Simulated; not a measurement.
# Cr4Si8, PBE: a self-consistent calculation at fixed positions

Program: an electronic-structure code (development build), plane waves with its own PAW datasets. The cell is a known structure type with other elements put in, then strained and with its atoms displaced. It was generated, and needn't be a real material.

## Input

Lengths are in Å, energies in eV and positions fractional. Keys for the starting density, mixing and convergence are left out.

```yaml
crystal:
  lattice:
    - [-0.002631, 4.893485, -0.148607]
    - [0.05207, -2.699764, 8.25334]
    - [3.999803, 2.444456, -0.048396]
  atoms:
    - { symbol: Cr, position: [0.120117, 0.245305, 0.015337] }
    - { symbol: Cr, position: [0.876942, 0.759877, 0.989775] }
    - { symbol: Cr, position: [0.166399, 0.271158, 0.45519] }
    - { symbol: Cr, position: [0.42495, 0.74727, 0.469385] }
    - { symbol: Si, position: [0.416025, 0.825078, 0.00917] }
    - { symbol: Si, position: [0.627633, 0.169656, 0.977085] }
    - { symbol: Si, position: [0.838688, 0.659773, 0.464178] }
    - { symbol: Si, position: [0.660434, 0.32178, 0.558181] }
    - { symbol: Si, position: [0.812883, 0.014686, 0.328343] }
    - { symbol: Si, position: [0.146029, 0.01647, 0.659601] }
    - { symbol: Si, position: [0.438034, 0.506656, 0.166658] }
    - { symbol: Si, position: [0.084622, 0.502171, 0.844307] }
kpoints:
  mp_grid: { grid: [5, 3, 5], shift: [0.5, 0.5, 0.0] }
magnetization:
  spin_polarized: false
scf:
  occupations: { method: fermi_dirac }
  lower_state_search: "off"
hamiltonian:
  pseudopotentials: { kind: paw }
  xc: pbe
basis:
  ecutwfc: 420
```

## Result

- Free energy: -18596.5987 eV per cell, -1549.7166 eV per atom (its zero depends on the PAW datasets)
- Energy extrapolated to zero smearing: -18596.4785 eV per cell
- Valence electrons: 88
- k-points at the start of the run: 38
- Spin: not polarised

Electrons near each atom are the smooth valence density's integral over a sphere (radii in Å: Cr 1.40, Si 1.40). The spheres may overlap, only waves up to 11 Å⁻¹ are summed, and the values aren't ionic charges.

| Atom | Electrons |
|---|---|
| Cr 1 | 14.47 |
| Cr 2 | 14.23 |
| Cr 3 | 14.36 |
| Cr 4 | 14.31 |
| Si 5 | 3.53 |
| Si 6 | 3.57 |
| Si 7 | 3.51 |
| Si 8 | 3.61 |
| Si 9 | 3.66 |
| Si 10 | 3.46 |
| Si 11 | 3.77 |
| Si 12 | 3.45 |

Long-wave Fourier components of the smooth valence density, as the integral over the cell of the density times exp(-iG·r), in electrons:

| h k l | d, Å | Re | Im |
|---|---|---|---|
| 0 1 0 | 8.167 | -0.92 | -0.52 |
| 1 -1 0 | 4.100 | 18.4 | 16.7 |
| 1 -1 1 | 4.085 | 16.2 | -16.2 |
| 0 2 0 | 4.083 | -40.6 | 1.96 |
| 0 0 1 | 4.001 | 0.83 | -5.33 |
| 1 0 1 | 3.996 | 14.0 | 13.3 |
| 1 0 0 | 3.986 | 10.4 | -12.2 |
| 0 1 1 | 3.611 | 0.89 | 0.41 |
| 0 1 -1 | 3.575 | 3.67 | -0.52 |
| 1 -2 0 | 3.410 | -10.2 | 10.1 |
| 1 -2 1 | 3.386 | -9.77 | -8.38 |
| 1 1 1 | 3.240 | -11.4 | 13.5 |
| 1 1 0 | 3.221 | -15.7 | -11.3 |
| 0 2 1 | 2.876 | -0.60 | 3.09 |

This state isn't known to be the ground state. Spin polarisation was switched off, and a magnetic state may lie much lower.
